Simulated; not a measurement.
# Sr2Br5, r2SCAN: a self-consistent calculation at fixed positions

Program: an electronic-structure code (development build), plane waves with its own PAW datasets. The system is an isolated atom, molecule or cluster in a periodic box.

## Input

Lengths are in Å, energies in eV and positions fractional. Keys for the starting density, mixing and convergence are left out.

```yaml
crystal:
  lattice:
    - [14.028531, 0.0, 0.0]
    - [0.0, 16.53941, 0.0]
    - [0.0, 0.0, 14.088113]
  atoms:
    - { symbol: Sr, position: [0.49227147, 0.443201094, 0.457847894] }
    - { symbol: Br, position: [0.621796113, 0.294971157, 0.423124613] }
    - { symbol: Br, position: [0.52366102, 0.368745815, 0.65370459] }
    - { symbol: Br, position: [0.347766208, 0.562206809, 0.415165137] }
    - { symbol: Br, position: [0.652233792, 0.513247225, 0.34629541] }
    - { symbol: Sr, position: [0.413867799, 0.705028843, 0.529530414] }
    - { symbol: Br, position: [0.555506145, 0.583883055, 0.581993443] }
kpoints:
  mp_grid: { grid: [1, 1, 1], shift: [0.0, 0.0, 0.0] }
magnetization:
  spin_polarized: false
scf:
  occupations: { method: fermi_dirac }
  lower_state_search: "off"
hamiltonian:
  pseudopotentials: { kind: paw }
  xc: r2scan
total_charge: 1
basis:
  ecutwfc: 500
```

## Result

- Free energy: -21077.1098 eV per cell, -3011.0157 eV per atom (its zero depends on the PAW datasets)
- Energy extrapolated to zero smearing: -21076.9105 eV per cell
- Valence electrons: 54
- k-points at the start of the run: 1
- Spin: not polarised

Electrons near each atom are the smooth valence density's integral over a sphere (radii in Å: Sr 1.40, Br 1.40). The spheres may overlap, only waves up to 11 Å⁻¹ are summed, and the values aren't ionic charges.

| Atom | Electrons |
|---|---|
| Sr 1 | 7.98 |
| Br 2 | 5.84 |
| Br 3 | 5.87 |
| Br 4 | 6.12 |
| Br 5 | 5.89 |
| Sr 6 | 7.90 |
| Br 7 | 6.06 |

Long-wave Fourier components of the smooth valence density, as its integral over the cell times exp(-iG·r), in electrons:

| h k l | d, Å | Re | Im |
|---|---|---|---|
| 0 1 0 | 16.539 | -37.2 | 0.30 |
| 0 0 1 | 14.088 | -42.9 | -4.06 |
| 1 0 0 | 14.028 | -42.5 | 3.21 |
| 0 1 1 | 10.725 | 27.8 | 2.50 |
| 0 1 -1 | 10.725 | 29.8 | -6.68 |
| 1 1 0 | 10.698 | 38.5 | -2.08 |
| 1 -1 0 | 10.698 | 19.4 | -3.06 |
| 1 0 1 | 9.941 | 36.6 | -0.54 |
| 1 0 -1 | 9.941 | 31.7 | -0.12 |
| 1 1 1 | 8.520 | -31.5 | -1.28 |
| 1 1 -1 | 8.520 | -31.0 | 4.44 |
| 1 -1 1 | 8.520 | -16.2 | -0.07 |
| 1 -1 -1 | 8.520 | -12.7 | -2.00 |
| 0 2 0 | 8.270 | 7.94 | -0.81 |

This state isn't known to be the ground state.
